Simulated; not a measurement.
# Pb4O2F2Br2, PBE: a self-consistent calculation at fixed positions

Program: an electronic-structure code (development build), plane waves with its own PAW datasets. The cell is a slab in vacuum. It was generated, and needn't be a real material.

## Input

Lengths are in Å, energies in eV and positions fractional. Keys for the starting density, mixing and convergence are left out.

```yaml
crystal:
  lattice:
    - [5.768511, 0.0, 0.0]
    - [-0.022953, 5.787859, 0.0]
    - [0.0, 0.0, 18.258474]
  atoms:
    - { symbol: Pb, position: [0.818007, 0.407086, 0.304244] }
    - { symbol: Pb, position: [0.210422, 0.945331, 0.312434] }
    - { symbol: Pb, position: [0.780773, 0.401253, 0.124063] }
    - { symbol: Pb, position: [0.241637, 0.934637, 0.117457] }
    - { symbol: O, position: [0.979338, 0.20297, 0.032183] }
    - { symbol: O, position: [0.973825, 0.704565, 0.023341] }
    - { symbol: F, position: [0.481508, 0.216009, 0.034481] }
    - { symbol: F, position: [0.507161, 0.700745, 0.029791] }
    - { symbol: Br, position: [0.79758, 0.934245, 0.212634] }
    - { symbol: Br, position: [0.219302, 0.402592, 0.211355] }
kpoints:
  mp_grid: { grid: [3, 3, 1], shift: [0.5, 0.5, 0.0] }
magnetization:
  spin_polarized: false
scf:
  occupations: { method: fermi_dirac }
  lower_state_search: "off"
hamiltonian:
  pseudopotentials: { kind: paw }
  xc: pbe
basis:
  ecutwfc: 420
```

## Result

- Free energy: -55934.3099 eV per cell, -5593.4310 eV per atom (its zero depends on the PAW datasets)
- Energy extrapolated to zero smearing: -55934.0937 eV per cell
- Valence electrons: 96
- k-points at the start of the run: 5
- Spin: not polarised

Electrons near each atom are the smooth valence density's integral over a sphere (radii in Å: Pb 1.40, O 0.95, F 0.96, Br 1.40). The spheres may overlap, only waves up to 11 Å⁻¹ are summed, and the values aren't ionic charges.

| Atom | Electrons |
|---|---|
| Pb 1 | 11.86 |
| Pb 2 | 11.83 |
| Pb 3 | 11.80 |
| Pb 4 | 11.73 |
| O 5 | 5.24 |
| O 6 | 5.15 |
| F 7 | 6.52 |
| F 8 | 6.49 |
| Br 9 | 6.05 |
| Br 10 | 6.07 |

Long-wave Fourier components of the smooth valence density, as its integral over the cell times exp(-iG·r), in electrons:

| h k l | d, Å | Re | Im |
|---|---|---|---|
| 0 0 1 | 18.259 | 39.0 | -62.2 |
| 0 0 2 | 9.129 | -5.24 | -23.4 |
| 0 0 3 | 6.086 | 19.1 | -11.3 |
| 0 1 0 | 5.788 | 2.35 | -5.68 |
| 1 0 0 | 5.769 | 10.8 | 0.18 |
| 0 1 1 | 5.517 | -5.62 | -2.95 |
| 0 1 -1 | 5.517 | 5.02 | 0.99 |
| 1 0 1 | 5.500 | -2.50 | -9.32 |
| 1 0 -1 | 5.500 | -2.17 | 12.0 |
| 0 1 2 | 4.888 | -2.54 | 3.49 |
| 0 1 -2 | 4.888 | 1.66 | 2.98 |
| 1 0 2 | 4.877 | -8.04 | 2.51 |
| 1 0 -2 | 4.877 | -10.5 | -2.40 |
| 0 0 4 | 4.565 | 4.46 | -30.4 |

This state isn't known to be the ground state.
